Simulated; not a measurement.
# Co4P4, PBE: a self-consistent calculation at fixed positions

Program: an electronic-structure code (development build), plane waves with its own PAW datasets. The cell is a known structure type with other elements put in, then strained and with its atoms displaced. It was generated, and needn't be a real material.

## Input

Lengths are in Å, energies in eV and positions fractional. Keys for the starting density, mixing and convergence are left out.

```yaml
crystal:
  lattice:
    - [5.080929, -0.035108, -0.002868]
    - [-0.039157, 5.650854, 0.017211]
    - [-0.001711, 0.009209, 2.955583]
  atoms:
    - { symbol: Co, position: [0.988221, 0.197933, 0.252581] }
    - { symbol: Co, position: [0.982281, 0.785013, 0.765975] }
    - { symbol: Co, position: [0.500185, 0.725738, 0.732505] }
    - { symbol: Co, position: [0.513585, 0.320673, 0.255403] }
    - { symbol: P, position: [0.181515, 0.587564, 0.275664] }
    - { symbol: P, position: [0.794472, 0.443653, 0.793998] }
    - { symbol: P, position: [0.300304, 0.064905, 0.752218] }
    - { symbol: P, position: [0.683883, 0.915048, 0.272313] }
kpoints:
  mp_grid: { grid: [4, 3, 6], shift: [0.5, 0.5, 0.0] }
magnetization:
  spin_polarized: false
scf:
  occupations: { method: fermi_dirac }
  lower_state_search: "off"
hamiltonian:
  pseudopotentials: { kind: paw }
  xc: pbe
basis:
  ecutwfc: 420
```

## Result

- Free energy: -23530.4247 eV per cell, -2941.3031 eV per atom (its zero depends on the PAW datasets)
- Energy extrapolated to zero smearing: -23530.3505 eV per cell
- Valence electrons: 88
- k-points at the start of the run: 36
- Spin: not polarised

Electrons near each atom are the smooth valence density's integral over a sphere (radii in Å: Co 1.39, P 1.39). The spheres may overlap, only waves up to 11 Å⁻¹ are summed, and the values aren't ionic charges.

| Atom | Electrons |
|---|---|
| Co 1 | 17.53 |
| Co 2 | 18.10 |
| Co 3 | 18.19 |
| Co 4 | 17.61 |
| P 5 | 5.41 |
| P 6 | 5.64 |
| P 7 | 5.20 |
| P 8 | 5.78 |

Long-wave Fourier components of the smooth valence density, as its integral over the cell times exp(-iG·r), in electrons:

| h k l | d, Å | Re | Im |
|---|---|---|---|
| 0 1 0 | 5.650 | -0.70 | 2.84 |
| 1 0 0 | 5.081 | -0.16 | 4.21 |
| 1 -1 0 | 3.804 | 11.9 | 0.38 |
| 1 1 0 | 3.752 | 12.8 | -1.17 |
| 0 0 1 | 2.955 | -0.78 | -0.11 |
| 0 2 0 | 2.825 | -36.7 | 3.50 |
| 0 1 1 | 2.626 | -42.1 | 2.09 |
| 0 1 -1 | 2.612 | 42.6 | -2.01 |
| 1 0 -1 | 2.556 | 2.13 | 0.55 |
| 1 0 1 | 2.554 | 3.30 | 0.25 |
| 2 0 0 | 2.540 | 42.1 | 1.75 |
| 1 -2 0 | 2.484 | 2.57 | 5.54 |
| 1 2 0 | 2.455 | -4.91 | -10.1 |
| 1 -1 -1 | 2.340 | -2.70 | -1.27 |

This state isn't known to be the ground state.
